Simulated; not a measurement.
# Si12Fe2, r2SCAN: a self-consistent calculation at fixed positions

Program: an electronic-structure code (development build), plane waves with its own PAW datasets. The cell is a known structure type with other elements put in, at an estimated volume. It was generated, and needn't be a real material.

## Input

Lengths are in Å, energies in eV and positions fractional. Keys for the starting density, mixing and convergence are left out.

```yaml
crystal:
  lattice:
    - [0.0, 0.0, 4.588778]
    - [4.503105, -4.503105, 2.294389]
    - [4.503105, 4.503105, -2.294389]
  atoms:
    - { symbol: Si, position: [0.1032, 0.1108, 0.3172] }
    - { symbol: Si, position: [0.214, 0.6828, 0.1108] }
    - { symbol: Si, position: [0.8968, 0.8892, 0.6828] }
    - { symbol: Si, position: [0.786, 0.3172, 0.8892] }
    - { symbol: Si, position: [0.3968, 0.3172, 0.1108] }
    - { symbol: Si, position: [0.286, 0.1108, 0.6828] }
    - { symbol: Si, position: [0.6032, 0.6828, 0.8892] }
    - { symbol: Si, position: [0.714, 0.8892, 0.3172] }
    - { symbol: Si, position: [0.9053, 0.5, 0.3106] }
    - { symbol: Si, position: [0.4053, 0.6894, 0.5] }
    - { symbol: Si, position: [0.0947, 0.5, 0.6894] }
    - { symbol: Si, position: [0.5947, 0.3106, 0.5] }
    - { symbol: Fe, position: [0.25, 0.0, 0.0] }
    - { symbol: Fe, position: [0.75, 0.0, 0.0] }
kpoints:
  mp_grid: { grid: [5, 3, 3], shift: [0.0, 0.5, 0.5] }
magnetization:
  spin_polarized: false
scf:
  occupations: { method: gaussian, width: 0.0339 }
  lower_state_search: "off"
hamiltonian:
  pseudopotentials: { kind: paw }
  xc: r2scan
basis:
  ecutwfc: 500
```

## Result

- Free energy: -16633.6066 eV per cell, -1188.1148 eV per atom (its zero depends on the PAW datasets)
- Energy extrapolated to zero smearing: -16633.6021 eV per cell
- Valence electrons: 80
- k-points at the start of the run: 16
- Spin: not polarised

Electrons near each atom are the smooth valence density's integral over a sphere (radii in Å: Si 1.40, Fe 1.40). The spheres may overlap, only waves up to 11 Å⁻¹ are summed, and the values aren't ionic charges.

| Atom | Electrons |
|---|---|
| Si 1 | 3.61 |
| Si 2 | 3.61 |
| Si 3 | 3.61 |
| Si 4 | 3.61 |
| Si 5 | 3.61 |
| Si 6 | 3.61 |
| Si 7 | 3.61 |
| Si 8 | 3.61 |
| Si 9 | 3.50 |
| Si 10 | 3.50 |
| Si 11 | 3.50 |
| Si 12 | 3.50 |
| Fe 13 | 16.65 |
| Fe 14 | 16.65 |

Long-wave Fourier components of the smooth valence density, as its integral over the cell times exp(-iG·r), in electrons:

| h k l | d, Å | Re | Im |
|---|---|---|---|
| 0 0 1 | 6.368 | 25.5 | 0.00 |
| 0 1 0 | 6.368 | 25.5 | 0.00 |
| 0 1 1 | 4.503 | 25.1 | 0.00 |
| 0 1 -1 | 4.503 | 25.1 | 0.00 |
| 0 0 2 | 3.184 | 22.1 | 0.00 |
| 0 2 0 | 3.184 | 22.1 | 0.00 |
| 1 0 1 | 3.027 | -0.74 | 0.00 |
| 1 0 -2 | 3.027 | 0.75 | 0.00 |
| 1 1 1 | 3.027 | 0.75 | 0.00 |
| 1 1 -2 | 3.027 | -0.75 | 0.00 |
| 1 2 0 | 3.027 | -0.75 | 0.00 |
| 1 2 -1 | 3.027 | 0.75 | 0.00 |
| 1 -1 0 | 3.027 | 0.74 | 0.00 |
| 1 -1 -1 | 3.027 | -0.75 | 0.00 |

This state isn't known to be the ground state.
